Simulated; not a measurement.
# Al2O2Br2, PBE: a self-consistent calculation at fixed positions

Program: an electronic-structure code (development build), plane waves with its own PAW datasets. The cell is a known structure type with other elements put in, then strained and with its atoms displaced. It was generated, and needn't be a real material.

## Input

Lengths are in Å, energies in eV and positions fractional. Keys for the starting density, mixing and convergence are left out.

```yaml
crystal:
  lattice:
    - [3.611281, 0.000771, -0.069093]
    - [0.000769, 3.663941, -0.031382]
    - [-0.146394, -0.066675, 7.506758]
  atoms:
    - { symbol: Al, position: [0.995075, 0.500017, 0.06923] }
    - { symbol: Al, position: [0.505934, 0.008668, 0.928925] }
    - { symbol: O, position: [0.987981, 0.001438, 0.93731] }
    - { symbol: O, position: [0.520637, 0.491414, 0.062867] }
    - { symbol: Br, position: [0.992606, 0.996327, 0.301379] }
    - { symbol: Br, position: [0.506216, 0.492475, 0.698198] }
kpoints:
  mp_grid: { grid: [5, 5, 3], shift: [0.5, 0.5, 0.0] }
magnetization:
  spin_polarized: false
scf:
  occupations: { method: fermi_dirac }
  lower_state_search: "off"
hamiltonian:
  pseudopotentials: { kind: paw }
  xc: pbe
basis:
  ecutwfc: 420
```

## Result

- Free energy: -7781.9423 eV per cell, -1296.9904 eV per atom (its zero depends on the PAW datasets)
- Energy extrapolated to zero smearing: -7781.9423 eV per cell
- Valence electrons: 32
- k-points at the start of the run: 38
- Spin: not polarised

Electrons near each atom are the smooth valence density's integral over a sphere (radii in Å: Al 1.40, O 0.95, Br 1.40). The spheres may overlap, only waves up to 11 Å⁻¹ are summed, and the values aren't ionic charges.

| Atom | Electrons |
|---|---|
| Al 1 | 3.36 |
| Al 2 | 3.33 |
| O 3 | 5.88 |
| O 4 | 5.88 |
| Br 5 | 6.19 |
| Br 6 | 6.19 |

Long-wave Fourier components of the smooth valence density, as its integral over the cell times exp(-iG·r), in electrons:

| h k l | d, Å | Re | Im |
|---|---|---|---|
| 0 0 1 | 7.502 | 10.6 | 0.00 |
| 0 0 2 | 3.751 | 1.65 | -0.01 |
| 0 1 0 | 3.663 | 0.01 | -0.47 |
| 1 0 0 | 3.609 | 0.03 | 1.44 |
| 0 1 -1 | 3.315 | -0.16 | 1.98 |
| 1 0 -1 | 3.303 | -0.09 | 4.18 |
| 0 1 1 | 3.269 | 0.17 | -2.50 |
| 1 0 1 | 3.204 | 0.15 | -2.08 |
| 1 0 -2 | 2.652 | -0.14 | -7.45 |
| 0 1 -2 | 2.644 | 0.21 | -9.01 |
| 0 1 2 | 2.598 | -0.21 | 8.44 |
| 1 -1 0 | 2.571 | 11.9 | -0.56 |
| 1 1 0 | 2.571 | 12.0 | 0.14 |
| 1 0 2 | 2.552 | 0.17 | 8.06 |

This state isn't known to be the ground state.
